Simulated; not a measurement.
# Ni2BeCl6, a composed functional: a self-consistent calculation at fixed positions

Program: an electronic-structure code (development build), plane waves with its own PAW datasets. The cell is a known structure type with other elements put in, then strained and with its atoms displaced. It was generated, and needn't be a real material.

## Input

Lengths are in Å, energies in eV and positions fractional. Keys for the starting density, mixing and convergence are left out.

```yaml
crystal:
  lattice:
    - [-0.046529, 5.018067, 4.926791]
    - [4.791529, -0.005714, 4.885976]
    - [4.775196, 4.960918, 0.010619]
  atoms:
    - { symbol: Ni, position: [0.261794, 0.247402, 0.265265] }
    - { symbol: Ni, position: [0.78304, 0.750394, 0.741931] }
    - { symbol: Be, position: [0.488787, 0.52841, 0.499871] }
    - { symbol: Cl, position: [0.283794, 0.71285, 0.285171] }
    - { symbol: Cl, position: [0.292435, 0.696084, 0.691754] }
    - { symbol: Cl, position: [0.709865, 0.269314, 0.697471] }
    - { symbol: Cl, position: [0.734763, 0.280053, 0.290284] }
    - { symbol: Cl, position: [0.30055, 0.237539, 0.704486] }
    - { symbol: Cl, position: [0.681065, 0.70665, 0.303477] }
kpoints:
  mp_grid: { grid: [3, 3, 3], shift: [0.5, 0.0, 0.5] }
magnetization:
  spin_polarized: false
scf:
  occupations: { method: gaussian, width: 0.1481 }
  lower_state_search: "off"
hamiltonian:
  pseudopotentials: { kind: paw }
  xc:
    exchange: { pbe: { weight: 1.0, kappa: 0.927, mu: 0.1277 } }
    correlation: pbesol
basis:
  ecutwfc: 420
```

## Result

- Free energy: -18072.6381 eV per cell, -2008.0709 eV per atom (its zero depends on the PAW datasets)
- Energy extrapolated to zero smearing: -18072.4583 eV per cell
- Valence electrons: 80
- k-points at the start of the run: 14
- Spin: not polarised

Electrons near each atom are the smooth valence density's integral over a sphere (radii in Å: Ni 1.38, Be 1.31, Cl 1.28). The spheres may overlap, only waves up to 11 Å⁻¹ are summed, and the values aren't ionic charges.

| Atom | Electrons |
|---|---|
| Ni 1 | 16.53 |
| Ni 2 | 16.53 |
| Be 3 | 3.69 |
| Cl 4 | 6.13 |
| Cl 5 | 6.31 |
| Cl 6 | 6.12 |
| Cl 7 | 6.09 |
| Cl 8 | 6.06 |
| Cl 9 | 6.27 |

Long-wave Fourier components of the smooth valence density, as its integral over the cell times exp(-iG·r), in electrons:

| h k l | d, Å | Re | Im |
|---|---|---|---|
| 1 0 0 | 5.711 | -8.14 | -0.60 |
| 0 1 0 | 5.649 | -7.07 | -0.30 |
| 1 1 1 | 5.639 | -11.3 | -0.98 |
| 0 0 1 | 5.624 | -13.8 | -0.21 |
| 1 0 1 | 4.992 | -17.7 | 4.61 |
| 1 1 0 | 4.901 | -17.7 | 2.56 |
| 0 1 1 | 4.806 | -18.0 | 1.85 |
| 2 1 1 | 3.515 | 22.3 | -11.8 |
| 1 -1 0 | 3.485 | 21.9 | -3.41 |
| 0 1 -1 | 3.479 | 22.6 | -0.72 |
| 1 0 -1 | 3.442 | 23.4 | -3.03 |
| 1 1 2 | 3.440 | 23.8 | -5.63 |
| 1 2 1 | 3.421 | 23.0 | -6.84 |
| 2 0 1 | 3.016 | -0.76 | 0.59 |

This state isn't known to be the ground state.
